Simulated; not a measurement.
# Zr2As2O7, r2SCAN: a self-consistent calculation at fixed positions

Program: an electronic-structure code (development build), plane waves with its own PAW datasets. The cell is a known structure type with other elements put in, then strained and with its atoms displaced. It was generated, and needn't be a real material.

## Input

Lengths are in Å, energies in eV and positions fractional. Keys for the starting density, mixing and convergence are left out.

```yaml
crystal:
  lattice:
    - [3.409274, 4.263872, -0.240558]
    - [3.372849, -4.235947, -0.059448]
    - [1.148491, 0.097249, -4.464784]
  atoms:
    - { symbol: Zr, position: [0.302953, 0.689737, 0.99791] }
    - { symbol: Zr, position: [0.689731, 0.301592, 0.020563] }
    - { symbol: As, position: [0.218325, 0.214572, 0.58328] }
    - { symbol: As, position: [0.7846, 0.791604, 0.41176] }
    - { symbol: O, position: [0.009592, 0.005343, 0.502965] }
    - { symbol: O, position: [0.378046, 0.388136, 0.283132] }
    - { symbol: O, position: [0.610228, 0.61847, 0.706213] }
    - { symbol: O, position: [0.377143, 0.080875, 0.774068] }
    - { symbol: O, position: [0.912649, 0.616917, 0.223786] }
    - { symbol: O, position: [0.611723, 0.913253, 0.229126] }
    - { symbol: O, position: [0.079348, 0.375818, 0.788473] }
kpoints:
  mp_grid: { grid: [4, 4, 4], shift: [0.0, 0.0, 0.5] }
magnetization:
  spin_polarized: false
scf:
  occupations: { method: methfessel_paxton, width: 0.0353 }
  lower_state_search: "off"
hamiltonian:
  pseudopotentials: { kind: paw }
  xc: r2scan
basis:
  ecutwfc: 500
```

## Result

- Free energy: -22092.5384 eV per cell, -2008.4126 eV per atom (its zero depends on the PAW datasets)
- Energy extrapolated to zero smearing: -22092.5384 eV per cell
- Valence electrons: 96
- k-points at the start of the run: 32
- Spin: not polarised

Electrons near each atom are the smooth valence density's integral over a sphere (radii in Å: Zr 1.40, As 1.40, O 0.95). The spheres may overlap, only waves up to 11 Å⁻¹ are summed, and the values aren't ionic charges.

| Atom | Electrons |
|---|---|
| Zr 1 | 10.45 |
| Zr 2 | 10.42 |
| As 3 | 19.20 |
| As 4 | 18.82 |
| O 5 | 6.18 |
| O 6 | 6.22 |
| O 7 | 6.18 |
| O 8 | 6.03 |
| O 9 | 6.08 |
| O 10 | 6.04 |
| O 11 | 6.06 |

Long-wave Fourier components of the smooth valence density, as its integral over the cell times exp(-iG·r), in electrons:

| h k l | d, Å | Re | Im |
|---|---|---|---|
| 0 1 0 | 5.167 | -1.52 | -0.34 |
| 1 0 0 | 5.151 | -2.52 | -0.85 |
| 0 0 1 | 4.407 | -8.12 | -1.35 |
| 1 -1 0 | 4.247 | 20.4 | 0.69 |
| 1 0 1 | 3.876 | 5.75 | 0.26 |
| 0 1 1 | 3.758 | 2.30 | 0.32 |
| 1 1 0 | 3.247 | -18.0 | -0.18 |
| 1 -1 1 | 3.124 | -34.3 | 0.59 |
| 1 1 1 | 3.077 | 37.0 | 0.61 |
| 0 1 -1 | 3.056 | -25.2 | -0.68 |
| 1 -1 -1 | 2.996 | -33.1 | -0.28 |
| 1 0 -1 | 2.991 | -25.0 | -0.38 |
| 1 -2 0 | 2.599 | 9.76 | -0.56 |
| 2 -1 0 | 2.592 | 8.45 | -0.89 |

This state isn't known to be the ground state.
